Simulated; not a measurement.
# Cu2Se4, a composed functional: a self-consistent calculation at fixed positions

Program: an electronic-structure code (development build), plane waves with its own PAW datasets. The cell matches entry 4105298 of the Crystallography Open Database, at 1.048 times its volume per atom.

## Input

Lengths are in Å, energies in eV and positions fractional. Keys for the starting density, mixing and convergence are left out.

```yaml
crystal:
  lattice:
    - [5.104939, 0.0, 0.0]
    - [0.0, 6.292387, 0.0]
    - [0.0, 0.0, 3.80412]
  atoms:
    - { symbol: Cu, position: [0.0, 0.0, 0.0], spin: 1.0 }
    - { symbol: Cu, position: [0.5, 0.5, 0.5], spin: -1.0 }
    - { symbol: Se, position: [0.8165, 0.6151, 0.0] }
    - { symbol: Se, position: [0.1835, 0.3849, 0.0] }
    - { symbol: Se, position: [0.3165, 0.8849, 0.5] }
    - { symbol: Se, position: [0.6835, 0.1151, 0.5] }
kpoints:
  mp_grid: { grid: [2, 2, 3], shift: [0, 0, 0] }
magnetization:
  spin_polarized: true
scf:
  occupations: { method: methfessel_paxton, width: 0.0301 }
hamiltonian:
  pseudopotentials: { kind: paw }
  xc: { preset: r2scan0, exx: 0.253 }
basis:
  ecutwfc: 500
```

## Result

The hybrid ran on the mesh above. Its free energy and density were then corrected to a 4×3×5 mesh, by adding the change that an r2SCAN run showed between the two meshes.

- Free energy: -35168.1390 eV per cell, -5861.3565 eV per atom (its zero depends on the PAW datasets)
- Valence electrons: 102
- k-points at the start of the run: 8
- Spin: collinear
- Total spin moment of the cell: about 0.0 μB

Electrons near each atom are the smooth valence density's integral over a sphere (radii in Å: Cu 1.40, Se 1.40). The spheres may overlap, only waves up to 11 Å⁻¹ are summed, and the values aren't ionic charges. The spin moments are the program's own, from other spheres that don't overlap.

| Atom | Electrons | Spin moment, μB |
|---|---|---|
| Cu 1 | 18.44 | -0.03 |
| Cu 2 | 18.44 | -0.03 |
| Se 3 | 14.98 | -0.01 |
| Se 4 | 14.98 | -0.01 |
| Se 5 | 14.98 | -0.01 |
| Se 6 | 14.98 | -0.01 |

Long-wave Fourier components of the smooth valence density, as its integral over the cell times exp(-iG·r), in electrons:

| h k l | d, Å | Re | Im |
|---|---|---|---|
| 1 1 0 | 3.964 | 17.1 | 0.00 |
| 1 -1 0 | 3.964 | 17.1 | 0.00 |
| 0 1 1 | 3.255 | -3.81 | 0.00 |
| 0 1 -1 | 3.255 | -3.81 | 0.00 |
| 0 2 0 | 3.146 | 35.4 | 0.00 |
| 1 0 1 | 3.050 | 47.2 | 0.00 |
| 1 0 -1 | 3.050 | 47.2 | 0.00 |
| 1 1 1 | 2.745 | -24.5 | 0.00 |
| 1 1 -1 | 2.745 | -24.5 | 0.00 |
| 1 -1 1 | 2.745 | 24.5 | 0.00 |
| 1 -1 -1 | 2.745 | 24.5 | 0.00 |
| 1 2 0 | 2.678 | 36.5 | 0.00 |
| 1 -2 0 | 2.678 | -36.5 | 0.00 |
| 2 0 0 | 2.553 | 0.80 | 0.00 |

This state isn't known to be the ground state.
